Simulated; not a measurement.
# Cd2H4S4, a composed functional: a self-consistent calculation at fixed positions

Program: an electronic-structure code (development build), plane waves with its own PAW datasets. The cell is a known structure type with other elements put in, then strained and with its atoms displaced. It was generated, and needn't be a real material.

## Input

Lengths are in Å, energies in eV and positions fractional. Keys for the starting density, mixing and convergence are left out.

```yaml
crystal:
  lattice:
    - [-0.110092, -0.047731, 3.875997]
    - [6.616952, 0.0366, -0.007655]
    - [3.286459, 5.884909, 1.863349]
  atoms:
    - { symbol: Cd, position: [0.841913, 0.848615, 0.30176] }
    - { symbol: Cd, position: [0.163272, 0.159488, 0.685192] }
    - { symbol: H, position: [0.162768, 0.672439, 0.690198] }
    - { symbol: H, position: [0.844661, 0.352329, 0.329819] }
    - { symbol: H, position: [0.846932, 0.494075, 0.992782] }
    - { symbol: S, position: [0.481561, 0.122766, 0.990785] }
    - { symbol: S, position: [0.212683, 0.593462, 0.555702] }
    - { symbol: S, position: [0.798691, 0.154631, 0.423149] }
    - { symbol: H, position: [0.239132, 0.667005, 0.993705] }
    - { symbol: S, position: [0.941769, 0.682163, 0.011561] }
kpoints:
  mp_grid: { grid: [5, 3, 3], shift: [0.5, 0.0, 0.5] }
magnetization:
  spin_polarized: false
scf:
  occupations: { method: methfessel_paxton, width: 0.0977 }
  lower_state_search: "off"
hamiltonian:
  pseudopotentials: { kind: paw }
  xc: { exchange: { pbe: 0.71, rpw86: 0.29 }, correlation: vwn5 }
basis:
  ecutwfc: 420
```

## Result

- Free energy: -20404.2125 eV per cell, -2040.4213 eV per atom (its zero depends on the PAW datasets)
- Energy extrapolated to zero smearing: -20404.2125 eV per cell
- Valence electrons: 68
- k-points at the start of the run: 23
- Spin: not polarised

Electrons near each atom are the smooth valence density's integral over a sphere (radii in Å: Cd 1.40, H 0.66, S 1.32). The spheres may overlap, only waves up to 11 Å⁻¹ are summed, and the values aren't ionic charges.

| Atom | Electrons |
|---|---|
| Cd 1 | 18.75 |
| Cd 2 | 18.72 |
| H 3 | 0.88 |
| H 4 | 1.04 |
| H 5 | 0.75 |
| S 6 | 5.32 |
| S 7 | 5.72 |
| S 8 | 5.84 |
| H 9 | 1.02 |
| S 10 | 5.97 |

Long-wave Fourier components of the smooth valence density, as its integral over the cell times exp(-iG·r), in electrons:

| h k l | d, Å | Re | Im |
|---|---|---|---|
| 0 0 1 | 5.889 | -10.8 | -1.04 |
| 0 1 1 | 5.793 | 18.8 | 0.60 |
| 0 1 0 | 5.741 | 17.9 | -0.30 |
| 1 0 0 | 3.708 | 18.9 | 0.35 |
| 1 0 1 | 3.655 | 20.0 | 0.63 |
| 0 1 2 | 3.392 | -23.8 | 2.73 |
| 1 -1 0 | 3.387 | 19.9 | -1.14 |
| 0 1 -1 | 3.361 | -24.3 | 5.22 |
| 0 2 1 | 3.307 | 27.9 | 0.07 |
| 1 1 1 | 3.301 | 18.4 | -0.27 |
| 1 -1 -1 | 2.970 | -9.65 | -7.96 |
| 0 0 2 | 2.945 | -10.7 | -1.00 |
| 1 -1 1 | 2.903 | -7.35 | -8.46 |
| 1 1 0 | 2.899 | -10.5 | 6.66 |

This state isn't known to be the ground state.
